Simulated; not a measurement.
# Ni6C2, a composed functional: a self-consistent calculation at fixed positions

Program: an electronic-structure code (development build), plane waves with its own PAW datasets. The cell is strained, with displaced atoms. It was generated, and needn't be a real material.

## Input

Lengths are in Å, energies in eV and positions fractional. Keys for the starting density, mixing and convergence are left out.

```yaml
crystal:
  lattice:
    - [4.58662, 0.082906, -0.026896]
    - [-2.221511, 3.86939, -0.042101]
    - [-2.294818, 1.201489, 4.453752]
  atoms:
    - { symbol: Ni, position: [0.60309, 0.767418, 0.733578] }
    - { symbol: Ni, position: [0.245766, 0.071166, 0.723014] }
    - { symbol: Ni, position: [0.917973, 0.426275, 0.76595] }
    - { symbol: Ni, position: [0.424132, 0.267683, 0.244316] }
    - { symbol: Ni, position: [0.726342, 0.91529, 0.240412] }
    - { symbol: Ni, position: [0.06793, 0.569542, 0.255435] }
    - { symbol: C, position: [0.022788, 0.999019, 0.012764] }
    - { symbol: C, position: [0.514363, 0.497461, 0.49856] }
kpoints:
  mp_grid: { grid: [3, 3, 3], shift: [0, 0, 0] }
magnetization:
  spin_polarized: false
scf:
  occupations: { method: methfessel_paxton, width: 0.2069 }
hamiltonian:
  pseudopotentials: { kind: paw }
  xc:
    exchange: pbe
    correlation: pbe
    exx: [{ coeff: 0.177, omega: 0.917 }, { coeff: 0.063 }]
basis:
  ecutwfc: 420
```

## Result

The hybrid ran on the mesh above. Its free energy and density were then corrected to a 5×5×4 mesh, by adding the change that a PBE run showed between the two meshes.

- Free energy: -35531.1112 eV per cell, -4441.3889 eV per atom (its zero depends on the PAW datasets)
- Valence electrons: 116
- k-points at the start of the run: 14
- Spin: not polarised

Electrons near each atom are the smooth valence density's integral over a sphere (radii in Å: Ni 1.38, C 1.06). The spheres may overlap, only waves up to 11 Å⁻¹ are summed, and the values aren't ionic charges.

| Atom | Electrons |
|---|---|
| Ni 1 | 18.25 |
| Ni 2 | 18.04 |
| Ni 3 | 18.23 |
| Ni 4 | 18.44 |
| Ni 5 | 18.14 |
| Ni 6 | 18.15 |
| C 7 | 4.06 |
| C 8 | 4.32 |

Long-wave Fourier components of the smooth valence density, as its integral over the cell times exp(-iG·r), in electrons:

| h k l | d, Å | Re | Im |
|---|---|---|---|
| 0 0 1 | 4.457 | -1.75 | -0.60 |
| 1 0 0 | 3.823 | -0.42 | 3.06 |
| 0 1 0 | 3.779 | -0.58 | 0.76 |
| 1 -1 -1 | 3.733 | -4.67 | 0.80 |
| 1 0 -1 | 3.481 | 6.46 | -0.59 |
| 1 -1 0 | 3.371 | 3.65 | -0.65 |
| 0 1 1 | 3.334 | 0.00 | 2.30 |
| 0 1 -1 | 2.575 | 3.75 | -4.28 |
| 1 0 1 | 2.541 | 4.85 | 4.86 |
| 1 -1 -2 | 2.531 | 5.78 | 6.98 |
| 1 1 0 | 2.301 | -35.2 | -0.32 |
| 2 -1 -1 | 2.292 | -24.8 | -1.26 |
| 1 0 -2 | 2.251 | 2.54 | -7.96 |
| 1 -2 -1 | 2.231 | -33.3 | -0.24 |

This state isn't known to be the ground state.
